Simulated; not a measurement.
# Sn2Al2Be, r2SCAN: a self-consistent calculation at fixed positions

Program: an electronic-structure code (development build), plane waves with its own PAW datasets. The cell is a known structure type with other elements put in, at an estimated volume. It was generated, and needn't be a real material.

## Input

Lengths are in Å, energies in eV and positions fractional. Keys for the starting density, mixing and convergence are left out.

```yaml
crystal:
  lattice:
    - [2.087744, 3.616076, 0.0]
    - [-2.087744, 3.616076, 0.0]
    - [0.0, 0.0, 6.682345]
  atoms:
    - { symbol: Sn, position: [0.3333, 0.3334, 0.26545] }
    - { symbol: Sn, position: [0.6667, 0.6666, 0.73455] }
    - { symbol: Al, position: [0.3333, 0.3334, 0.6423] }
    - { symbol: Al, position: [0.6667, 0.6666, 0.3577] }
    - { symbol: Be, position: [0.0, 0.0, 0.0] }
kpoints:
  mp_grid: { grid: [5, 5, 3], shift: [0.0, 0.0, 0.5] }
magnetization:
  spin_polarized: false
scf:
  occupations: { method: fermi_dirac }
  lower_state_search: "off"
hamiltonian:
  pseudopotentials: { kind: paw }
  xc: r2scan
basis:
  ecutwfc: 500
```

## Result

- Free energy: -13247.1532 eV per cell, -2649.4306 eV per atom (its zero depends on the PAW datasets)
- Energy extrapolated to zero smearing: -13247.1241 eV per cell
- Valence electrons: 36
- k-points at the start of the run: 24
- Spin: not polarised

Electrons near each atom are the smooth valence density's integral over a sphere (radii in Å: Sn 1.40, Al 1.40, Be 1.31). The spheres may overlap, only waves up to 11 Å⁻¹ are summed, and the values aren't ionic charges.

| Atom | Electrons |
|---|---|
| Sn 1 | 12.69 |
| Sn 2 | 12.69 |
| Al 3 | 2.42 |
| Al 4 | 2.42 |
| Be 5 | 1.19 |

Long-wave Fourier components of the smooth valence density, as its integral over the cell times exp(-iG·r), in electrons:

| h k l | d, Å | Re | Im |
|---|---|---|---|
| 0 0 1 | 6.682 | -3.57 | 0.00 |
| 0 1 0 | 3.616 | -9.74 | 0.00 |
| 1 0 0 | 3.616 | -9.73 | 0.00 |
| 1 1 0 | 3.616 | -9.73 | 0.00 |
| 0 0 2 | 3.341 | -17.3 | 0.00 |
| 0 1 1 | 3.180 | -12.2 | 0.00 |
| 0 1 -1 | 3.180 | 15.8 | 0.00 |
| 1 0 1 | 3.180 | -12.2 | 0.00 |
| 1 0 -1 | 3.180 | 15.8 | 0.00 |
| 1 1 1 | 3.180 | 15.8 | 0.00 |
| 1 1 -1 | 3.180 | -12.2 | 0.00 |
| 0 1 2 | 2.454 | 8.82 | 0.00 |
| 0 1 -2 | 2.454 | 4.52 | 0.00 |
| 1 0 2 | 2.454 | 8.81 | 0.00 |

This state isn't known to be the ground state.
